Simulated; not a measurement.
# V2PrGe2, PBEsol: a self-consistent calculation at fixed positions

Program: an electronic-structure code (development build), plane waves with its own PAW datasets. The cell is a known structure type with other elements put in, at an estimated volume. It was generated, and needn't be a real material.

## Input

Lengths are in Å, energies in eV and positions fractional. Keys for the starting density, mixing and convergence are left out.

```yaml
crystal:
  lattice:
    - [0.0, 4.123529, 0.0]
    - [4.123529, 0.0, 0.0]
    - [2.061765, 2.061765, -5.359063]
  atoms:
    - { symbol: V, position: [0.75, 0.25, 0.5], spin: 2, spin_axis: [0.33794, 0.33794, -0.8784] }
    - { symbol: V, position: [0.25, 0.75, 0.5], spin: -2, spin_axis: [0.33794, 0.33794, -0.8784] }
    - { symbol: Pr, position: [0.0, 0.0, 0.0], spin: 2, spin_axis: [0.33794, 0.33794, -0.8784] }
    - { symbol: Ge, position: [0.378, 0.378, 0.244] }
    - { symbol: Ge, position: [0.622, 0.622, 0.756] }
kpoints:
  mp_grid: { grid: [5, 5, 4], shift: [0.5, 0.5, 0.0] }
magnetization:
  noncollinear: true
  spin_orbit: false
scf:
  occupations: { method: fermi_dirac, width: 0.0705 }
hamiltonian:
  pseudopotentials: { kind: paw }
  xc: pbesol
basis:
  ecutwfc: 420
```

## Result

- Free energy: -21121.2540 eV per cell, -4224.2508 eV per atom (its zero depends on the PAW datasets)
- Energy extrapolated to zero smearing: -21121.1637 eV per cell
- Valence electrons: 67
- k-points at the start of the run: 33
- Spin: spinor wavefunctions
- Total spin moment of the cell: about (0.7, 0.7, -1.9) μB

Electrons near each atom are the smooth valence density's integral over a sphere (radii in Å: V 1.40, Pr 1.40, Ge 1.40). The spheres may overlap, only waves up to 11 Å⁻¹ are summed, and the values aren't ionic charges. The spin moments are the program's own, under a smooth weight round each atom that overlaps its neighbours', so an atom can show some of a neighbour's spin and they needn't add up to the total.

| Atom | Electrons | Spin moment (x, y, z), μB |
|---|---|---|
| V 1 | 12.31 | -0.01, -0.01, 0.01 |
| V 2 | 12.31 | -0.01, -0.01, 0.01 |
| Pr 3 | 10.51 | 0.62, 0.62, -1.61 |
| Ge 4 | 13.35 | 0.00, 0.00, 0.01 |
| Ge 5 | 13.35 | 0.00, 0.00, 0.01 |

Long-wave Fourier components of the smooth valence density, as its integral over the cell times exp(-iG·r), in electrons:

| h k l | d, Å | Re | Im |
|---|---|---|---|
| 0 0 1 | 5.359 | -11.7 | 0.00 |
| 0 1 0 | 3.849 | -8.29 | 0.00 |
| 0 1 1 | 3.849 | -8.29 | 0.00 |
| 1 0 0 | 3.849 | -8.29 | 0.00 |
| 1 0 1 | 3.849 | -8.29 | 0.00 |
| 1 1 1 | 2.916 | 8.14 | 0.00 |
| 1 -1 0 | 2.916 | 8.14 | 0.00 |
| 0 1 2 | 2.700 | 16.9 | 0.00 |
| 1 0 2 | 2.700 | 16.9 | 0.00 |
| 0 1 -1 | 2.700 | 16.9 | 0.00 |
| 1 0 -1 | 2.700 | 16.9 | 0.00 |
| 0 0 2 | 2.679 | 1.71 | 0.00 |
| 1 1 2 | 2.561 | 19.5 | 0.00 |
| 1 1 0 | 2.561 | 19.5 | 0.00 |

This state isn't known to be the ground state. An open f shell has many self-consistent states, and a run often ends in a higher one.
